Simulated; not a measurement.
# NaRu, HSE06: a self-consistent calculation at fixed positions

Program: an electronic-structure code (development build), plane waves with its own PAW datasets. The cell is a known structure type with other elements put in, at an estimated volume. It was generated, and needn't be a real material.

## Input

Lengths are in Å, energies in eV and positions fractional. Keys for the starting density, mixing and convergence are left out.

```yaml
crystal:
  lattice:
    - [3.236637, 0.0, 0.0]
    - [0.0, 3.236637, 0.0]
    - [0.0, 0.0, 3.236637]
  atoms:
    - { symbol: Na, position: [0.0, 0.0, 0.0] }
    - { symbol: Ru, position: [0.5, 0.5, 0.5] }
kpoints:
  mp_grid: { grid: [4, 4, 4], shift: [0, 0, 0] }
magnetization:
  spin_polarized: false
scf:
  occupations: { method: fermi_dirac, width: 0.0308 }
hamiltonian:
  pseudopotentials: { kind: paw }
  xc: hse06
basis:
  ecutwfc: 420
```

## Result

The hybrid ran on the mesh above. Its free energy and density were then corrected to a 6×6×6 mesh, by adding the change that a PBE run showed between the two meshes.

- Free energy: -7363.3699 eV per cell, -3681.6850 eV per atom (its zero depends on the PAW datasets)
- Valence electrons: 25
- k-points at the start of the run: 10
- Spin: not polarised

Electrons near each atom are the smooth valence density's integral over a sphere (radii in Å: Na 1.40, Ru 1.40). The spheres may overlap, only waves up to 11 Å⁻¹ are summed, and the values aren't ionic charges.

| Atom | Electrons |
|---|---|
| Na 1 | 8.71 |
| Ru 2 | 14.84 |

Long-wave Fourier components of the smooth valence density, as its integral over the cell times exp(-iG·r), in electrons:

| h k l | d, Å | Re | Im |
|---|---|---|---|
| 0 0 1 | 3.237 | -3.43 | 0.00 |
| 0 1 0 | 3.237 | -3.43 | 0.00 |
| 1 0 0 | 3.237 | -3.43 | 0.00 |
| 0 1 1 | 2.289 | 12.9 | 0.00 |
| 0 1 -1 | 2.289 | 12.9 | 0.00 |
| 1 0 1 | 2.289 | 12.9 | 0.00 |
| 1 0 -1 | 2.289 | 12.9 | 0.00 |
| 1 1 0 | 2.289 | 12.9 | 0.00 |
| 1 -1 0 | 2.289 | 12.9 | 0.00 |
| 1 1 1 | 1.869 | -0.12 | 0.00 |
| 1 1 -1 | 1.869 | -0.12 | 0.00 |
| 1 -1 1 | 1.869 | -0.12 | 0.00 |
| 1 -1 -1 | 1.869 | -0.12 | 0.00 |
| 0 0 2 | 1.618 | 8.20 | 0.00 |

A later search on this cell and these settings reached a state 105 meV per atom lower, so the state above isn't the ground state.
